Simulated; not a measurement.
# K4OBr2, PBE: a self-consistent calculation at fixed positions

Program: an electronic-structure code (development build), plane waves with its own PAW datasets. The cell matches entry 9007797 of the Crystallography Open Database, at 1.043 times its volume per atom.

## Input

Lengths are in Å, energies in eV and positions fractional. Keys for the starting density, mixing and convergence are left out.

```yaml
crystal:
  lattice:
    - [0.0, 5.21784, 0.0]
    - [5.21784, 0.0, 0.0]
    - [2.60892, 2.60892, -8.38049]
  atoms:
    - { symbol: K, position: [0.5, 0.0, 0.0] }
    - { symbol: K, position: [0.0, 0.5, 0.0] }
    - { symbol: K, position: [0.1553, 0.1553, 0.6894] }
    - { symbol: K, position: [0.8447, 0.8447, 0.3106] }
    - { symbol: O, position: [0.0, 0.0, 0.0] }
    - { symbol: Br, position: [0.3539, 0.3539, 0.2922] }
    - { symbol: Br, position: [0.6461, 0.6461, 0.7078] }
kpoints:
  mp_grid: { grid: [4, 4, 2], shift: [0.0, 0.0, 0.0] }
magnetization:
  spin_polarized: false
scf:
  occupations: { method: fermi_dirac }
  lower_state_search: "off"
hamiltonian:
  pseudopotentials: { kind: paw }
  xc: pbe
basis:
  ecutwfc: 420
```

## Result

- Free energy: -12292.7025 eV per cell, -1756.1004 eV per atom (its zero depends on the PAW datasets)
- Energy extrapolated to zero smearing: -12292.7015 eV per cell
- Valence electrons: 56
- k-points at the start of the run: 14
- Spin: not polarised

Electrons near each atom are the smooth valence density's integral over a sphere (radii in Å: K 1.40, O 0.95, Br 1.40). The spheres may overlap, only waves up to 11 Å⁻¹ are summed, and the values aren't ionic charges.

| Atom | Electrons |
|---|---|
| K 1 | 7.89 |
| K 2 | 7.89 |
| K 3 | 7.84 |
| K 4 | 7.84 |
| O 5 | 5.56 |
| Br 6 | 6.08 |
| Br 7 | 6.08 |

Long-wave Fourier components of the smooth valence density, as its integral over the cell times exp(-iG·r), in electrons:

| h k l | d, Å | Re | Im |
|---|---|---|---|
| 0 0 1 | 8.380 | 13.0 | 0.00 |
| 0 1 0 | 4.982 | 7.31 | 0.00 |
| 0 1 1 | 4.982 | 7.31 | 0.00 |
| 1 0 0 | 4.982 | 7.31 | 0.00 |
| 1 0 1 | 4.982 | 7.31 | 0.00 |
| 0 0 2 | 4.190 | 1.36 | 0.00 |
| 0 1 2 | 3.813 | 1.30 | 0.00 |
| 0 1 -1 | 3.813 | 1.30 | 0.00 |
| 1 0 2 | 3.813 | 1.30 | 0.00 |
| 1 0 -1 | 3.813 | 1.30 | 0.00 |
| 1 1 1 | 3.690 | 13.3 | 0.00 |
| 1 -1 0 | 3.690 | 13.3 | 0.00 |
| 1 1 0 | 3.377 | -12.2 | 0.00 |
| 1 1 2 | 3.377 | -12.2 | 0.00 |

This state isn't known to be the ground state.
